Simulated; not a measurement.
# Tl2Cl4Ga2, PBE: a self-consistent calculation at fixed positions

Program: an electronic-structure code (development build), plane waves with its own PAW datasets. The cell is a known structure type with other elements put in, then strained and with its atoms displaced. It was generated, and needn't be a real material.

## Input

Lengths are in Å, energies in eV and positions fractional. Keys for the starting density, mixing and convergence are left out.

```yaml
crystal:
  lattice:
    - [3.74661, 0.01148, 0.040681]
    - [-1.863363, 3.298676, -0.055944]
    - [0.159201, -0.160886, 14.567305]
  atoms:
    - { symbol: Tl, position: [0.277408, 0.659449, 0.485226] }
    - { symbol: Cl, position: [0.108175, 0.955313, 0.335562] }
    - { symbol: Cl, position: [0.028848, 0.996557, 0.640699] }
    - { symbol: Cl, position: [0.263656, 0.594316, 0.168255] }
    - { symbol: Cl, position: [0.326015, 0.709062, 0.829551] }
    - { symbol: Tl, position: [0.930012, 0.958543, 0.010744] }
    - { symbol: Ga, position: [0.616876, 0.303172, 0.268293] }
    - { symbol: Ga, position: [0.696747, 0.290927, 0.741694] }
kpoints:
  mp_grid: { grid: [6, 5, 2], shift: [0.5, 0.5, 0.0] }
magnetization:
  spin_polarized: false
scf:
  occupations: { method: gaussian, width: 0.135 }
  lower_state_search: "off"
hamiltonian:
  pseudopotentials: { kind: paw }
  xc: pbe
basis:
  ecutwfc: 420
```

## Result

- Free energy: -34773.8445 eV per cell, -4346.7306 eV per atom (its zero depends on the PAW datasets)
- Energy extrapolated to zero smearing: -34773.8286 eV per cell
- Valence electrons: 80
- k-points at the start of the run: 30
- Spin: not polarised

Electrons near each atom are the smooth valence density's integral over a sphere (radii in Å: Tl 1.40, Cl 1.28, Ga 1.40). The spheres may overlap, only waves up to 11 Å⁻¹ are summed, and the values aren't ionic charges.

| Atom | Electrons |
|---|---|
| Tl 1 | 11.25 |
| Cl 2 | 6.55 |
| Cl 3 | 6.25 |
| Cl 4 | 6.25 |
| Cl 5 | 6.28 |
| Tl 6 | 11.16 |
| Ga 7 | 12.46 |
| Ga 8 | 11.97 |

Long-wave Fourier components of the smooth valence density, as its integral over the cell times exp(-iG·r), in electrons:

| h k l | d, Å | Re | Im |
|---|---|---|---|
| 0 0 1 | 14.562 | -3.28 | -2.45 |
| 0 0 2 | 7.281 | -11.8 | 1.27 |
| 0 0 3 | 4.854 | 4.94 | -3.12 |
| 0 0 4 | 3.640 | 24.0 | -3.59 |
| 0 1 0 | 3.304 | 1.08 | -2.61 |
| 1 0 0 | 3.268 | 0.12 | 0.55 |
| 1 -1 0 | 3.250 | -8.42 | -5.52 |
| 0 1 -1 | 3.237 | 4.88 | -2.84 |
| 0 1 1 | 3.207 | 5.63 | 1.73 |
| 1 0 1 | 3.194 | -0.95 | 9.85 |
| 1 -1 1 | 3.192 | 3.54 | -1.36 |
| 1 0 -1 | 3.183 | 8.82 | 4.70 |
| 1 -1 -1 | 3.152 | 11.7 | 6.36 |
| 0 1 -2 | 3.034 | 9.73 | 22.1 |

This state isn't known to be the ground state.
